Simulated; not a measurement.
# In3La, a composed functional: a self-consistent calculation at fixed positions

Program: an electronic-structure code (development build), plane waves with its own PAW datasets. The cell is a known structure type with other elements put in, at an estimated volume, with no exact symmetry. It was generated, and needn't be a real material.

## Input

Lengths are in Å, energies in eV and positions fractional. Keys for the starting density, mixing and convergence are left out.

```yaml
crystal:
  lattice:
    - [4.69328659, -0.02622233, -0.02229765]
    - [-0.02622233, 4.72478541, -0.04919081]
    - [-0.02229765, -0.04919081, 4.73953668]
  atoms:
    - { symbol: In, position: [0.972186, 0.514479, 0.436432] }
    - { symbol: In, position: [0.503305, 0.987977, 0.547316] }
    - { symbol: In, position: [0.481594, 0.455157, 0.014711] }
    - { symbol: La, position: [0.969347, 0.997581, 0.044876] }
kpoints:
  mp_grid: { grid: [4, 4, 4], shift: [0.0, 0.0, 0.5] }
magnetization:
  spin_polarized: false
scf:
  occupations: { method: cold, width: 0.0216 }
  lower_state_search: "off"
hamiltonian:
  pseudopotentials: { kind: paw }
  xc: { exchange: r2scan, correlation: pbesol }
basis:
  ecutwfc: 500
```

## Result

- Free energy: -23138.6951 eV per cell, -5784.6738 eV per atom (its zero depends on the PAW datasets)
- Energy extrapolated to zero smearing: -23138.6952 eV per cell
- Valence electrons: 50
- k-points at the start of the run: 32
- Spin: not polarised

Electrons near each atom are the smooth valence density's integral over a sphere (radii in Å: In 1.40, La 1.40). The spheres may overlap, only waves up to 11 Å⁻¹ are summed, and the values aren't ionic charges.

| Atom | Electrons |
|---|---|
| In 1 | 11.52 |
| In 2 | 11.47 |
| In 3 | 11.49 |
| La 4 | 8.33 |

Long-wave Fourier components of the smooth valence density, as its integral over the cell times exp(-iG·r), in electrons:

| h k l | d, Å | Re | Im |
|---|---|---|---|
| 0 0 1 | 4.739 | -2.23 | -3.88 |
| 0 1 0 | 4.724 | -2.72 | -1.04 |
| 1 0 0 | 4.693 | -3.37 | 2.14 |
| 0 1 -1 | 3.381 | -3.66 | -8.63 |
| 1 0 -1 | 3.351 | -4.08 | 4.57 |
| 1 -1 0 | 3.348 | -3.49 | -1.91 |
| 1 0 1 | 3.318 | -2.74 | -7.66 |
| 0 1 1 | 3.311 | -3.85 | 1.52 |
| 1 1 0 | 3.311 | -4.33 | 3.00 |
| 1 -1 1 | 2.745 | 21.9 | -0.50 |
| 1 1 -1 | 2.742 | 22.1 | 5.04 |
| 1 -1 -1 | 2.724 | 23.4 | 1.37 |
| 1 1 1 | 2.687 | 22.2 | 3.34 |
| 0 0 2 | 2.369 | 16.8 | -1.42 |

This state isn't known to be the ground state.
